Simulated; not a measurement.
# SnLuAs, r2SCAN: a self-consistent calculation at fixed positions

Program: an electronic-structure code (development build), plane waves with its own PAW datasets. The cell is a known structure type with other elements put in, then strained and with its atoms displaced. It was generated, and needn't be a real material.

## Input

Lengths are in Å, energies in eV and positions fractional. Keys for the starting density, mixing and convergence are left out.

```yaml
crystal:
  lattice:
    - [0.002964, 3.303435, 3.294644]
    - [3.314224, 0.012131, 3.285478]
    - [3.359182, 3.339228, -0.032828]
  atoms:
    - { symbol: Sn, position: [0.020499, 0.020696, 0.894439] }
    - { symbol: Lu, position: [0.504545, 0.529631, 0.501622] }
    - { symbol: As, position: [0.189979, 0.253342, 0.292063] }
kpoints:
  mp_grid: { grid: [5, 5, 5], shift: [0.0, 0.0, 0.0] }
magnetization:
  spin_polarized: false
scf:
  occupations: { method: fermi_dirac }
  lower_state_search: "off"
hamiltonian:
  pseudopotentials: { kind: paw }
  xc: r2scan
basis:
  ecutwfc: 500
```

## Result

- Free energy: -25646.9778 eV per cell, -8548.9926 eV per atom (its zero depends on the PAW datasets)
- Energy extrapolated to zero smearing: -25646.9618 eV per cell
- Valence electrons: 54
- k-points at the start of the run: 63
- Spin: not polarised

Electrons near each atom are the smooth valence density's integral over a sphere (radii in Å: Sn 1.40, Lu 1.40, As 1.40). The spheres may overlap, only waves up to 11 Å⁻¹ are summed, and the values aren't ionic charges.

| Atom | Electrons |
|---|---|
| Sn 1 | 12.50 |
| Lu 2 | 22.94 |
| As 3 | 14.47 |

Long-wave Fourier components of the smooth valence density, as its integral over the cell times exp(-iG·r), in electrons:

| h k l | d, Å | Re | Im |
|---|---|---|---|
| 0 0 1 | 3.876 | -14.7 | -4.97 |
| 1 1 1 | 3.825 | -10.9 | 19.8 |
| 1 0 0 | 3.821 | -5.35 | -11.5 |
| 0 1 0 | 3.807 | -9.53 | -9.25 |
| 0 1 1 | 3.335 | 15.1 | 4.04 |
| 1 0 1 | 3.315 | 15.0 | 2.59 |
| 1 1 0 | 3.306 | 16.2 | -9.94 |
| 1 1 2 | 2.368 | 25.7 | 0.73 |
| 1 0 -1 | 2.363 | 25.8 | 0.28 |
| 0 1 -1 | 2.349 | 27.0 | -5.03 |
| 1 -1 0 | 2.334 | 28.1 | 5.48 |
| 1 2 1 | 2.333 | 27.6 | -3.49 |
| 2 1 1 | 2.333 | 27.4 | 1.84 |
| 0 1 2 | 2.025 | -6.77 | 13.6 |

This state isn't known to be the ground state.
